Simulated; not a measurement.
# SeS3N4C4Ca2, a composed functional: a self-consistent calculation at fixed positions

Program: an electronic-structure code (development build), plane waves with its own PAW datasets. The cell is a crystal's, with a point defect. It was generated, and needn't be a real material.

## Input

Lengths are in Å, energies in eV and positions fractional. Keys for the starting density, mixing and convergence are left out.

```yaml
crystal:
  lattice:
    - [4.765164, 3.438604, 0.096399]
    - [4.607542, -3.202636, 0.108295]
    - [-0.05774, 0.017339, -7.992589]
  atoms:
    - { symbol: Se, position: [0.733446, 0.861748, 0.319035] }
    - { symbol: S, position: [0.133265, 0.26766, 0.174449] }
    - { symbol: S, position: [0.263407, 0.141985, 0.677241] }
    - { symbol: S, position: [0.860728, 0.74611, 0.821246] }
    - { symbol: "N", position: [0.76317, 0.344916, 0.551973] }
    - { symbol: "N", position: [0.664446, 0.225344, 0.953103] }
    - { symbol: "N", position: [0.227855, 0.654015, 0.45885] }
    - { symbol: "N", position: [0.336056, 0.77951, 0.05268] }
    - { symbol: C, position: [0.967936, 0.259671, 0.60314] }
    - { symbol: C, position: [0.745539, 0.028784, 0.899967] }
    - { symbol: C, position: [0.026696, 0.747604, 0.398054] }
    - { symbol: C, position: [0.239161, 0.991631, 0.105182] }
    - { symbol: Ca, position: [0.582656, 0.40489, 0.247371] }
    - { symbol: Ca, position: [0.406317, 0.593548, 0.749882] }
kpoints:
  mp_grid: { grid: [3, 4, 3], shift: [0.5, 0.0, 0.0] }
magnetization:
  spin_polarized: false
scf:
  occupations: { method: fermi_dirac, width: 0.0261 }
  lower_state_search: "off"
hamiltonian:
  pseudopotentials: { kind: paw }
  xc: { exchange: b88, correlation: lyp }
total_charge: 1
basis:
  ecutwfc: 420
```

## Result

- Free energy: -14403.6087 eV per cell, -1028.8292 eV per atom (its zero depends on the PAW datasets)
- Energy extrapolated to zero smearing: -14403.5996 eV per cell
- Valence electrons: 89
- k-points at the start of the run: 19
- Spin: not polarised

Electrons near each atom are the smooth valence density's integral over a sphere (radii in Å: Se 1.40, S 1.32, N 1.02, C 1.06, Ca 1.40). The spheres may overlap, only waves up to 11 Å⁻¹ are summed, and the values aren't ionic charges.

| Atom | Electrons |
|---|---|
| Se 1 | 15.31 |
| S 2 | 5.76 |
| S 3 | 5.42 |
| S 4 | 5.63 |
| N 5 | 5.23 |
| N 6 | 5.45 |
| N 7 | 5.19 |
| N 8 | 5.24 |
| C 9 | 4.55 |
| C 10 | 5.06 |
| C 11 | 4.61 |
| C 12 | 4.85 |
| Ca 13 | 8.33 |
| Ca 14 | 8.31 |

Long-wave Fourier components of the smooth valence density, as its integral over the cell times exp(-iG·r), in electrons:

| h k l | d, Å | Re | Im |
|---|---|---|---|
| 0 0 1 | 7.989 | -3.79 | -8.66 |
| 1 0 0 | 5.543 | -6.26 | 9.08 |
| 0 1 0 | 5.293 | 0.89 | 6.57 |
| 1 1 0 | 4.681 | 8.22 | 5.99 |
| 1 0 -1 | 4.582 | -15.4 | -4.58 |
| 1 0 1 | 4.527 | 2.17 | -2.57 |
| 0 1 -1 | 4.455 | 0.60 | 2.10 |
| 0 1 1 | 4.371 | 10.8 | -8.91 |
| 1 1 -1 | 4.091 | -1.52 | -9.32 |
| 0 0 2 | 3.995 | -11.9 | 5.57 |
| 1 1 1 | 3.989 | 7.82 | 4.62 |
| 1 -1 0 | 3.318 | 4.88 | 6.26 |
| 1 0 -2 | 3.261 | 25.4 | -4.62 |
| 1 0 2 | 3.221 | -10.3 | -5.91 |

This state isn't known to be the ground state.
